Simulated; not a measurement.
# SO2La2, a composed functional: a self-consistent calculation at fixed positions

Program: an electronic-structure code (development build), plane waves with its own PAW datasets. The cell is a known structure type with other elements put in, at an estimated volume. It was generated, and needn't be a real material.

## Input

Lengths are in Å, energies in eV and positions fractional. Keys for the starting density, mixing and convergence are left out.

```yaml
crystal:
  lattice:
    - [0.0, 3.992987, 0.0]
    - [3.992987, 0.0, 0.0]
    - [1.996493, 1.996493, -6.341364]
  atoms:
    - { symbol: S, position: [0.0, 0.0, 0.0] }
    - { symbol: O, position: [0.25, 0.75, 0.5] }
    - { symbol: O, position: [0.75, 0.25, 0.5] }
    - { symbol: La, position: [0.34175, 0.34175, 0.3165] }
    - { symbol: La, position: [0.65825, 0.65825, 0.6835] }
kpoints:
  mp_grid: { grid: [3, 3, 2], shift: [0, 0, 0] }
magnetization:
  spin_polarized: false
scf:
  occupations: { method: cold, width: 0.0199 }
hamiltonian:
  pseudopotentials: { kind: paw }
  xc:
    exchange: pbe
    correlation: pbe
    exx: { coeff: 0.428, omega: 0.262 }
basis:
  ecutwfc: 420
```

## Result

The hybrid ran on the mesh above. Its free energy and density were then corrected to a 5×5×3 mesh, by adding the change that a PBE run showed between the two meshes.

- Free energy: -14563.7926 eV per cell, -2912.7585 eV per atom (its zero depends on the PAW datasets)
- Valence electrons: 40
- k-points at the start of the run: 8
- Spin: not polarised

Electrons near each atom are the smooth valence density's integral over a sphere (radii in Å: S 1.32, O 0.95, La 1.40). The spheres may overlap, only waves up to 11 Å⁻¹ are summed, and the values aren't ionic charges.

| Atom | Electrons |
|---|---|
| S 1 | 5.25 |
| O 2 | 5.84 |
| O 3 | 5.84 |
| La 4 | 8.25 |
| La 5 | 8.25 |

Long-wave Fourier components of the smooth valence density, as the integral over the cell of the density times exp(-iG·r), in electrons:

| h k l | d, Å | Re | Im |
|---|---|---|---|
| 0 0 1 | 6.341 | -13.1 | 0.00 |
| 0 1 0 | 3.809 | -2.25 | 0.00 |
| 1 0 0 | 3.809 | -2.25 | 0.00 |
| 0 1 1 | 3.809 | -2.25 | 0.00 |
| 1 0 1 | 3.809 | -2.25 | 0.00 |
| 0 0 2 | 3.171 | 6.62 | 0.00 |
| 0 1 2 | 2.903 | 10.1 | 0.00 |
| 0 1 -1 | 2.903 | 10.1 | 0.00 |
| 1 0 2 | 2.903 | 10.1 | 0.00 |
| 1 0 -1 | 2.903 | 10.1 | 0.00 |
| 1 1 1 | 2.824 | 0.65 | 0.00 |
| 1 -1 0 | 2.824 | 0.65 | 0.00 |
| 1 1 0 | 2.579 | 7.66 | 0.00 |
| 1 1 2 | 2.579 | 7.67 | 0.00 |

This state isn't known to be the ground state.
